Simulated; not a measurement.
# Ni2Cr4O8, PBE +U: a self-consistent calculation at fixed positions

Program: an electronic-structure code (development build), plane waves with its own PAW datasets. The cell is strained, with displaced atoms. It was generated, and needn't be a real material. It carries a charge of +1 e.

## Input

Lengths are in Å, energies in eV and positions fractional. Keys for the starting density, mixing and convergence are left out.

```yaml
crystal:
  lattice:
    - [0.009294, 4.161719, 4.180265]
    - [4.215105, 0.144221, 4.045338]
    - [4.306054, 4.117741, 0.053273]
  atoms:
    - { symbol: Ni, position: [0.995067, 0.00346, 0.008077] }
    - { symbol: Ni, position: [0.241465, 0.253692, 0.252629] }
    - { symbol: Cr, position: [0.613343, 0.625609, 0.637155] }
    - { symbol: Cr, position: [0.135631, 0.619375, 0.614748] }
    - { symbol: Cr, position: [0.624187, 0.609264, 0.111805] }
    - { symbol: Cr, position: [0.633312, 0.119488, 0.606214] }
    - { symbol: O, position: [0.380877, 0.386833, 0.399115] }
    - { symbol: O, position: [0.411378, 0.855435, 0.849205] }
    - { symbol: O, position: [0.369741, 0.411725, 0.851986] }
    - { symbol: O, position: [0.860669, 0.430633, 0.864964] }
    - { symbol: O, position: [0.851498, 0.380779, 0.395966] }
    - { symbol: O, position: [0.853273, 0.856934, 0.89605] }
    - { symbol: O, position: [0.370456, 0.859725, 0.377652] }
    - { symbol: O, position: [0.871758, 0.859748, 0.406131] }
kpoints:
  mp_grid: { grid: [4, 4, 4], shift: [0.0, 0.5, 0.5] }
magnetization:
  spin_polarized: true
scf:
  occupations: { method: methfessel_paxton, width: 0.0842 }
hamiltonian:
  pseudopotentials: { kind: paw }
  xc: pbe
  hubbard:
    projectors: all-electron-ortho-atomic
    sites:
      - { species: Cr, l: d, u_eff: 4.35 }
      - { species: Ni, l: d, u_eff: 2.21 }
total_charge: 1
basis:
  ecutwfc: 420
```

## Result

- Free energy: -29731.1550 eV per cell, -2123.6539 eV per atom (its zero depends on the PAW datasets)
- Energy extrapolated to zero smearing: -29731.1551 eV per cell
- Valence electrons: 139
- k-points at the start of the run: 32
- Spin: collinear
- Total spin moment of the cell: about 7.0 μB

Electrons near each atom are the smooth valence density's integral over a sphere (radii in Å: Ni 1.38, Cr 1.40, O 0.95). The spheres may overlap, only waves up to 11 Å⁻¹ are summed, and the values aren't ionic charges. The spin moments are the program's own, from other spheres that don't overlap.

| Atom | Electrons | Spin moment, μB |
|---|---|---|
| Ni 1 | 17.66 | -1.57 |
| Ni 2 | 17.90 | -1.72 |
| Cr 3 | 14.20 | 2.33 |
| Cr 4 | 14.27 | 2.34 |
| Cr 5 | 14.25 | 2.28 |
| Cr 6 | 14.00 | 2.36 |
| O 7 | 5.81 | -0.15 |
| O 8 | 5.80 | -0.08 |
| O 9 | 5.75 | -0.18 |
| O 10 | 5.83 | -0.11 |
| O 11 | 5.72 | -0.20 |
| O 12 | 5.69 | -0.14 |
| O 13 | 5.74 | -0.20 |
| O 14 | 5.78 | -0.12 |

Long-wave Fourier components of the smooth valence density, as the integral over the cell of the density times exp(-iG·r), in electrons:

| h k l | d, Å | Re | Im |
|---|---|---|---|
| 1 1 1 | 4.855 | -0.59 | -5.96 |
| 1 0 0 | 4.840 | -2.75 | 2.76 |
| 0 0 1 | 4.764 | -3.68 | 2.40 |
| 0 1 0 | 4.629 | -5.49 | 3.94 |
| 0 1 1 | 4.254 | -4.82 | -0.85 |
| 1 1 0 | 4.082 | 1.51 | -0.27 |
| 1 0 1 | 4.064 | -0.35 | -0.82 |
| 1 0 -1 | 2.976 | 26.9 | 5.86 |
| 1 1 2 | 2.975 | 27.1 | 2.75 |
| 2 1 1 | 2.949 | 26.7 | 2.87 |
| 1 2 1 | 2.916 | 27.0 | 2.34 |
| 1 -1 0 | 2.903 | 26.9 | 3.54 |
| 0 1 -1 | 2.815 | 26.7 | 4.51 |
| 0 1 2 | 2.565 | 22.2 | 19.9 |

This state isn't known to be the ground state.
